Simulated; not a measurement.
# Pb2Ti2O6, r2SCAN +U: a self-consistent calculation at fixed positions

Program: an electronic-structure code (development build), plane waves with its own PAW datasets. The cell matches entry 2107531 of the Crystallography Open Database, at 1.042 times its volume per atom.

## Input

Lengths are in Å, energies in eV and positions fractional. Keys for the starting density, mixing and convergence are left out.

```yaml
crystal:
  lattice:
    - [4.01894924, 0.0, 0.0]
    - [0.0, 4.01894924, 0.0]
    - [0.0, 0.0, 8.03789847]
  atoms:
    - { symbol: Pb, position: [0.0, 0.0, 0.0] }
    - { symbol: Pb, position: [0.0, 0.0, 0.5] }
    - { symbol: Ti, position: [0.5, 0.5, 0.25] }
    - { symbol: Ti, position: [0.5, 0.5, 0.75] }
    - { symbol: O, position: [0.0, 0.5, 0.25] }
    - { symbol: O, position: [0.0, 0.5, 0.75] }
    - { symbol: O, position: [0.5, 0.0, 0.25] }
    - { symbol: O, position: [0.5, 0.0, 0.75] }
    - { symbol: O, position: [0.5, 0.5, 0.0] }
    - { symbol: O, position: [0.5, 0.5, 0.5] }
kpoints:
  mp_grid: { grid: [5, 5, 3], shift: [0.0, 0.0, 0.0] }
magnetization:
  spin_polarized: false
scf:
  occupations: { method: fermi_dirac }
hamiltonian:
  pseudopotentials: { kind: paw }
  xc: r2scan
  hubbard:
    projectors: all-electron-ortho-atomic
    sites: [{ species: Ti, l: d, u: 6.54, j: 0.93 }]
basis:
  ecutwfc: 500
```

## Result

- Free energy: -32262.2514 eV per cell, -3226.2251 eV per atom (its zero depends on the PAW datasets)
- Energy extrapolated to zero smearing: -32262.2514 eV per cell
- Valence electrons: 88
- k-points at the start of the run: 12
- Spin: not polarised

Electrons near each atom are the smooth valence density's integral over a sphere (radii in Å: Pb 1.40, Ti 1.40, O 0.95). The spheres may overlap, only waves up to 11 Å⁻¹ are summed, and the values aren't ionic charges.

| Atom | Electrons |
|---|---|
| Pb 1 | 11.75 |
| Pb 2 | 11.75 |
| Ti 3 | 11.37 |
| Ti 4 | 11.37 |
| O 5 | 5.73 |
| O 6 | 5.73 |
| O 7 | 5.73 |
| O 8 | 5.73 |
| O 9 | 5.72 |
| O 10 | 5.72 |

Eigenvalues of the Hubbard occupation matrices (for one spin):

- Ti 3 3d: 0.14 0.14 0.14 0.28 0.28
- Ti 4 3d: 0.14 0.14 0.14 0.28 0.28

Long-wave Fourier components of the smooth valence density, as its integral over the cell times exp(-iG·r), in electrons:

| h k l | d, Å | Re | Im |
|---|---|---|---|
| 0 1 0 | 4.019 | -8.50 | 0.00 |
| 1 0 0 | 4.019 | -8.50 | 0.00 |
| 0 0 2 | 4.019 | -8.50 | 0.00 |
| 1 1 0 | 2.842 | 18.7 | 0.00 |
| 1 -1 0 | 2.842 | 18.7 | 0.00 |
| 0 1 2 | 2.842 | 18.7 | 0.00 |
| 0 1 -2 | 2.842 | 18.7 | 0.00 |
| 1 0 2 | 2.842 | 18.7 | 0.00 |
| 1 0 -2 | 2.842 | 18.7 | 0.00 |
| 1 1 2 | 2.320 | 21.8 | 0.00 |
| 1 1 -2 | 2.320 | 21.8 | 0.00 |
| 1 -1 2 | 2.320 | 21.8 | 0.00 |
| 1 -1 -2 | 2.320 | 21.8 | 0.00 |
| 0 2 0 | 2.010 | 36.6 | 0.00 |

This state isn't known to be the ground state.
